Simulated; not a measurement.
# Sn4Hf4, r2SCAN with spin-orbit coupling: a self-consistent calculation at fixed positions

Program: an electronic-structure code (development build), plane waves with its own PAW datasets. The cell is strained, with displaced atoms. It was generated, and needn't be a real material.

## Input

Lengths are in Å, energies in eV and positions fractional. Keys for the starting density, mixing and convergence are left out.

```yaml
crystal:
  lattice:
    - [5.516021, -0.015107, 0.00601]
    - [-0.015107, 5.597562, 0.062456]
    - [0.00601, 0.062456, 5.620295]
  atoms:
    - { symbol: Sn, position: [0.851273, 0.838814, 0.835231] }
    - { symbol: Sn, position: [0.647817, 0.149699, 0.348331] }
    - { symbol: Sn, position: [0.348284, 0.667242, 0.142626] }
    - { symbol: Sn, position: [0.174921, 0.336291, 0.632846] }
    - { symbol: Hf, position: [0.145736, 0.160851, 0.106341] }
    - { symbol: Hf, position: [0.37811, 0.849603, 0.635659] }
    - { symbol: Hf, position: [0.662727, 0.385346, 0.832088] }
    - { symbol: Hf, position: [0.848206, 0.630137, 0.374728] }
kpoints:
  mp_grid: { grid: [3, 3, 3], shift: [0.0, 0.0, 0.0] }
magnetization:
  noncollinear: true
  spin_orbit: true
scf:
  occupations: { method: fermi_dirac }
hamiltonian:
  pseudopotentials: { kind: paw_fr }
  xc: r2scan
basis:
  ecutwfc: 500
```

## Result

- Free energy: -86945.6306 eV per cell, -10868.2038 eV per atom (its zero depends on the PAW datasets)
- Energy extrapolated to zero smearing: -86945.5378 eV per cell
- Valence electrons: 160
- k-points at the start of the run: 14
- Spin: spinor wavefunctions, with every site's spin moment under 0.01 μB

Electrons near each atom are the smooth valence density's integral over a sphere (radii in Å: Sn 1.40, Hf 1.40). The spheres may overlap, only waves up to 11 Å⁻¹ are summed, and the values aren't ionic charges.

| Atom | Electrons |
|---|---|
| Sn 1 | 12.52 |
| Sn 2 | 12.48 |
| Sn 3 | 12.45 |
| Sn 4 | 12.52 |
| Hf 5 | 23.91 |
| Hf 6 | 24.01 |
| Hf 7 | 24.00 |
| Hf 8 | 23.98 |

Long-wave Fourier components of the smooth valence density, as the integral over the cell of the density times exp(-iG·r), in electrons:

| h k l | d, Å | Re | Im |
|---|---|---|---|
| 0 0 1 | 5.619 | -3.35 | 6.80 |
| 0 1 0 | 5.596 | -6.04 | 1.37 |
| 1 0 0 | 5.516 | -2.76 | 3.00 |
| 0 1 1 | 4.010 | 0.93 | -22.6 |
| 1 0 1 | 3.941 | 2.80 | -24.4 |
| 1 -1 0 | 3.939 | 1.83 | -17.6 |
| 1 0 -1 | 3.932 | 8.53 | 12.1 |
| 0 1 -1 | 3.922 | 4.21 | -19.7 |
| 1 1 0 | 3.918 | -5.68 | -29.2 |
| 1 -1 -1 | 3.247 | 23.2 | 11.7 |
| 1 1 1 | 3.240 | 27.5 | 11.6 |
| 1 -1 1 | 3.204 | 28.6 | -6.38 |
| 1 1 -1 | 3.188 | 17.9 | -19.5 |
| 0 0 2 | 2.810 | -15.5 | -2.85 |

This state isn't known to be the ground state.
